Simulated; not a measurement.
# VRh3, PBE: a self-consistent calculation at fixed positions

Program: an electronic-structure code (development build), plane waves with its own PAW datasets. The cell matches entry 1523066 of the Crystallography Open Database, at 1.028 times its volume per atom.

## Input

Lengths are in Å, energies in eV and positions fractional. Keys for the starting density, mixing and convergence are left out.

```yaml
crystal:
  lattice:
    - [3.819547, 0.0, 0.0]
    - [0.0, 3.819547, 0.0]
    - [0.0, 0.0, 3.819547]
  atoms:
    - { symbol: V, position: [0.0, 0.0, 0.0] }
    - { symbol: Rh, position: [0.0, 0.5, 0.5] }
    - { symbol: Rh, position: [0.5, 0.0, 0.5] }
    - { symbol: Rh, position: [0.5, 0.5, 0.0] }
kpoints:
  mp_grid: { grid: [5, 5, 5], shift: [0.5, 0.5, 0.5] }
magnetization:
  spin_polarized: false
scf:
  occupations: { method: fermi_dirac }
  lower_state_search: "off"
hamiltonian:
  pseudopotentials: { kind: paw }
  xc: pbe
basis:
  ecutwfc: 420
```

## Result

- Free energy: -22122.6551 eV per cell, -5530.6638 eV per atom (its zero depends on the PAW datasets)
- Energy extrapolated to zero smearing: -22122.6137 eV per cell
- Valence electrons: 64
- k-points at the start of the run: 10
- Spin: not polarised

Electrons near each atom are the smooth valence density's integral over a sphere (radii in Å: V 1.40, Rh 1.40). The spheres may overlap, only waves up to 11 Å⁻¹ are summed, and the values aren't ionic charges.

| Atom | Electrons |
|---|---|
| V 1 | 12.29 |
| Rh 2 | 16.44 |
| Rh 3 | 16.44 |
| Rh 4 | 16.44 |

Long-wave Fourier components of the smooth valence density, as its integral over the cell times exp(-iG·r), in electrons:

| h k l | d, Å | Re | Im |
|---|---|---|---|
| 0 0 1 | 3.820 | -2.99 | 0.00 |
| 0 1 0 | 3.820 | -2.99 | 0.00 |
| 1 0 0 | 3.820 | -2.99 | 0.00 |
| 0 1 1 | 2.701 | -2.07 | 0.00 |
| 0 1 -1 | 2.701 | -2.07 | 0.00 |
| 1 0 1 | 2.701 | -2.07 | 0.00 |
| 1 0 -1 | 2.701 | -2.07 | 0.00 |
| 1 1 0 | 2.701 | -2.07 | 0.00 |
| 1 -1 0 | 2.701 | -2.07 | 0.00 |
| 1 1 1 | 2.205 | 29.2 | 0.00 |
| 1 1 -1 | 2.205 | 29.2 | 0.00 |
| 1 -1 1 | 2.205 | 29.2 | 0.00 |
| 1 -1 -1 | 2.205 | 29.2 | 0.00 |
| 0 0 2 | 1.910 | 23.8 | 0.00 |

This state isn't known to be the ground state.
